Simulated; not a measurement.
# Ag9Ga2Cs3, a composed functional: a self-consistent calculation at fixed positions

Program: an electronic-structure code (development build), plane waves with its own PAW datasets. The cell is a known structure type with other elements put in, then strained and with its atoms displaced. It was generated, and needn't be a real material.

## Input

Lengths are in Å, energies in eV and positions fractional. Keys for the starting density, mixing and convergence are left out.

```yaml
crystal:
  lattice:
    - [3.684118, 6.284101, 0.011641]
    - [-3.535219, 6.198135, 0.005059]
    - [0.008107, 0.011877, 8.68245]
  atoms:
    - { symbol: Ag, position: [0.66548, 0.159649, 0.346139] }
    - { symbol: Ag, position: [0.22553, 0.664203, 0.36953] }
    - { symbol: Ag, position: [0.13179, 0.190079, 0.363258] }
    - { symbol: Ag, position: [0.85321, 0.835924, 0.657513] }
    - { symbol: Ag, position: [0.808817, 0.335731, 0.632648] }
    - { symbol: Ag, position: [0.339731, 0.804293, 0.657566] }
    - { symbol: Ga, position: [0.66213, 0.705463, 0.813835] }
    - { symbol: Ga, position: [0.344619, 0.335089, 0.180966] }
    - { symbol: Cs, position: [0.981575, 0.992241, 0.98249] }
    - { symbol: Cs, position: [0.697251, 0.617023, 0.313293] }
    - { symbol: Cs, position: [0.353539, 0.373608, 0.687786] }
    - { symbol: Ag, position: [0.021092, 0.523795, 0.019095] }
    - { symbol: Ag, position: [0.493636, 0.999347, 0.022458] }
    - { symbol: Ag, position: [0.491289, 0.5141, 0.997402] }
kpoints:
  mp_grid: { grid: [3, 3, 2], shift: [0.5, 0.5, 0.0] }
magnetization:
  spin_polarized: false
scf:
  occupations: { method: fermi_dirac, width: 0.1282 }
  lower_state_search: "off"
hamiltonian:
  pseudopotentials: { kind: paw }
  xc: { exchange: { pbe: 0.17, rpw86: 0.83 }, correlation: pbe }
basis:
  ecutwfc: 420
```

## Result

- Free energy: -93421.4544 eV per cell, -6672.9610 eV per atom (its zero depends on the PAW datasets)
- Energy extrapolated to zero smearing: -93421.3619 eV per cell
- Valence electrons: 224
- k-points at the start of the run: 10
- Spin: not polarised

Electrons near each atom are the smooth valence density's integral over a sphere (radii in Å: Ag 1.40, Ga 1.40, Cs 1.40). The spheres may overlap, only waves up to 11 Å⁻¹ are summed, and the values aren't ionic charges.

| Atom | Electrons |
|---|---|
| Ag 1 | 17.97 |
| Ag 2 | 17.96 |
| Ag 3 | 17.91 |
| Ag 4 | 18.00 |
| Ag 5 | 17.93 |
| Ag 6 | 18.01 |
| Ga 7 | 12.12 |
| Ga 8 | 12.22 |
| Cs 9 | 6.69 |
| Cs 10 | 6.71 |
| Cs 11 | 6.73 |
| Ag 12 | 18.02 |
| Ag 13 | 18.06 |
| Ag 14 | 18.02 |

Long-wave Fourier components of the smooth valence density, as its integral over the cell times exp(-iG·r), in electrons:

| h k l | d, Å | Re | Im |
|---|---|---|---|
| 0 0 1 | 8.682 | -0.72 | -1.55 |
| 1 0 0 | 6.314 | -16.7 | -1.46 |
| 1 1 0 | 6.240 | 1.80 | 6.63 |
| 0 1 0 | 6.184 | -16.6 | 5.79 |
| 1 0 1 | 5.113 | -50.4 | -1.07 |
| 1 0 -1 | 5.099 | 5.96 | -3.91 |
| 1 1 1 | 5.073 | -7.51 | 11.4 |
| 1 1 -1 | 5.061 | -53.4 | 2.05 |
| 0 1 -1 | 5.038 | 21.9 | 3.58 |
| 0 1 1 | 5.037 | -53.4 | 8.17 |
| 0 0 2 | 4.341 | 6.12 | -5.37 |
| 2 1 0 | 3.642 | -13.3 | -5.89 |
| 1 -1 0 | 3.609 | -10.9 | 12.3 |
| 1 0 2 | 3.582 | 7.22 | -5.21 |

This state isn't known to be the ground state.
